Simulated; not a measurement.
# Ni2SnV, HSE06: a self-consistent calculation at fixed positions

Program: an electronic-structure code (development build), plane waves with its own PAW datasets. The cell is a known structure type with other elements put in, at an estimated volume. It was generated, and needn't be a real material.

## Input

Lengths are in Å, energies in eV and positions fractional. Keys for the starting density, mixing and convergence are left out.

```yaml
crystal:
  lattice:
    - [0.0, 3.040032, 3.040032]
    - [3.040032, 0.0, 3.040032]
    - [3.040032, 3.040032, 0.0]
  atoms:
    - { symbol: Ni, position: [0.25, 0.25, 0.25] }
    - { symbol: Ni, position: [0.75, 0.75, 0.75] }
    - { symbol: Sn, position: [0.0, 0.0, 0.0] }
    - { symbol: V, position: [0.5, 0.5, 0.5] }
kpoints:
  mp_grid: { grid: [3, 3, 3], shift: [0, 0, 0] }
magnetization:
  spin_polarized: false
scf:
  occupations: { method: fermi_dirac }
hamiltonian:
  pseudopotentials: { kind: paw }
  xc: hse06
basis:
  ecutwfc: 420
```

## Result

The hybrid ran on the mesh above. Its free energy and density were then corrected to a 5×5×5 mesh, by adding the change that a PBE run showed between the two meshes.

- Free energy: -20615.2048 eV per cell, -5153.8012 eV per atom (its zero depends on the PAW datasets)
- Valence electrons: 63
- k-points at the start of the run: 4
- Spin: not polarised

Electrons near each atom are the smooth valence density's integral over a sphere (radii in Å: Ni 1.38, Sn 1.40, V 1.40). The spheres may overlap, only waves up to 11 Å⁻¹ are summed, and the values aren't ionic charges.

| Atom | Electrons |
|---|---|
| Ni 1 | 17.86 |
| Ni 2 | 17.86 |
| Sn 3 | 12.58 |
| V 4 | 12.10 |

Long-wave Fourier components of the smooth valence density, as its integral over the cell times exp(-iG·r), in electrons:

| h k l | d, Å | Re | Im |
|---|---|---|---|
| 0 0 1 | 3.510 | 0.05 | 0.00 |
| 0 1 0 | 3.510 | 0.05 | 0.00 |
| 1 0 0 | 3.510 | 0.05 | 0.00 |
| 1 1 1 | 3.510 | 0.05 | 0.00 |
| 0 1 1 | 3.040 | -11.0 | 0.00 |
| 1 0 1 | 3.040 | -11.0 | 0.00 |
| 1 1 0 | 3.040 | -11.0 | 0.00 |
| 0 1 -1 | 2.150 | 34.1 | 0.00 |
| 1 0 -1 | 2.150 | 34.1 | 0.00 |
| 1 1 2 | 2.150 | 34.1 | 0.00 |
| 1 2 1 | 2.150 | 34.1 | 0.00 |
| 1 -1 0 | 2.150 | 34.1 | 0.00 |
| 2 1 1 | 2.150 | 34.1 | 0.00 |
| 0 1 2 | 1.833 | -0.42 | 0.00 |

This state isn't known to be the ground state.
